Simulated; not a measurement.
# O3Ti2Sr, a composed functional: a self-consistent calculation at fixed positions

Program: an electronic-structure code (development build), plane waves with its own PAW datasets. The cell is a known structure type with other elements put in, at an estimated volume. It was generated, and needn't be a real material.

## Input

Lengths are in Å, energies in eV and positions fractional. Keys for the starting density, mixing and convergence are left out.

```yaml
crystal:
  lattice:
    - [3.956564, 0.0, 0.0]
    - [1.978282, -5.818604, 0.0]
    - [0.0, 0.0, -3.515045]
  atoms:
    - { symbol: O, position: [0.5, 0.0, 0.0] }
    - { symbol: Ti, position: [0.3342, 0.3316, 0.0], spin: 1.0 }
    - { symbol: Ti, position: [0.6658, 0.6684, 0.0], spin: -1.0 }
    - { symbol: O, position: [0.1699, 0.6602, 0.0] }
    - { symbol: O, position: [0.8301, 0.3398, 0.0] }
    - { symbol: Sr, position: [0.0, 0.0, 0.5] }
kpoints:
  mp_grid: { grid: [5, 3, 5], shift: [0, 0, 0] }
magnetization:
  spin_polarized: true
scf:
  occupations: { method: fermi_dirac, width: 0.0399 }
hamiltonian:
  pseudopotentials: { kind: paw }
  xc:
    exchange: pbe
    correlation: pbe
    exx: { coeff: 0.207, omega: 0.273 }
basis:
  ecutwfc: 420
```

## Result

- Free energy: -10253.7411 eV per cell, -1708.9568 eV per atom (its zero depends on the PAW datasets)
- Energy extrapolated to zero smearing: -10253.7385 eV per cell
- Valence electrons: 52
- k-points at the start of the run: 24
- Spin: collinear
- Total spin moment of the cell: about 0.4 μB

Electrons near each atom are the smooth valence density's integral over a sphere (radii in Å: O 0.95, Ti 1.40, Sr 1.40). The spheres may overlap, only waves up to 11 Å⁻¹ are summed, and the values aren't ionic charges. The spin moments are the program's own, from other spheres that don't overlap.

| Atom | Electrons | Spin moment, μB |
|---|---|---|
| O 1 | 5.80 | 0.01 |
| Ti 2 | 11.71 | 0.12 |
| Ti 3 | 11.71 | 0.12 |
| O 4 | 5.83 | 0.00 |
| O 5 | 5.83 | 0.00 |
| Sr 6 | 8.16 | 0.00 |

Long-wave Fourier components of the smooth valence density, as its integral over the cell times exp(-iG·r), in electrons:

| h k l | d, Å | Re | Im |
|---|---|---|---|
| 0 1 0 | 5.819 | -2.59 | 0.00 |
| 1 0 0 | 3.746 | -2.95 | 0.00 |
| 1 1 0 | 3.746 | -2.95 | 0.00 |
| 0 0 1 | 3.515 | 25.1 | 0.00 |
| 0 1 1 | 3.009 | -12.0 | 0.00 |
| 0 1 -1 | 3.009 | -12.0 | 0.00 |
| 0 2 0 | 2.909 | -2.35 | 0.00 |
| 1 2 0 | 2.770 | 5.04 | 0.00 |
| 1 -1 0 | 2.770 | 5.04 | 0.00 |
| 1 0 1 | 2.563 | -10.2 | 0.00 |
| 1 0 -1 | 2.563 | -10.2 | 0.00 |
| 1 1 1 | 2.563 | -10.2 | 0.00 |
| 1 1 -1 | 2.563 | -10.2 | 0.00 |
| 0 2 1 | 2.241 | -8.08 | 0.00 |

This state isn't known to be the ground state.
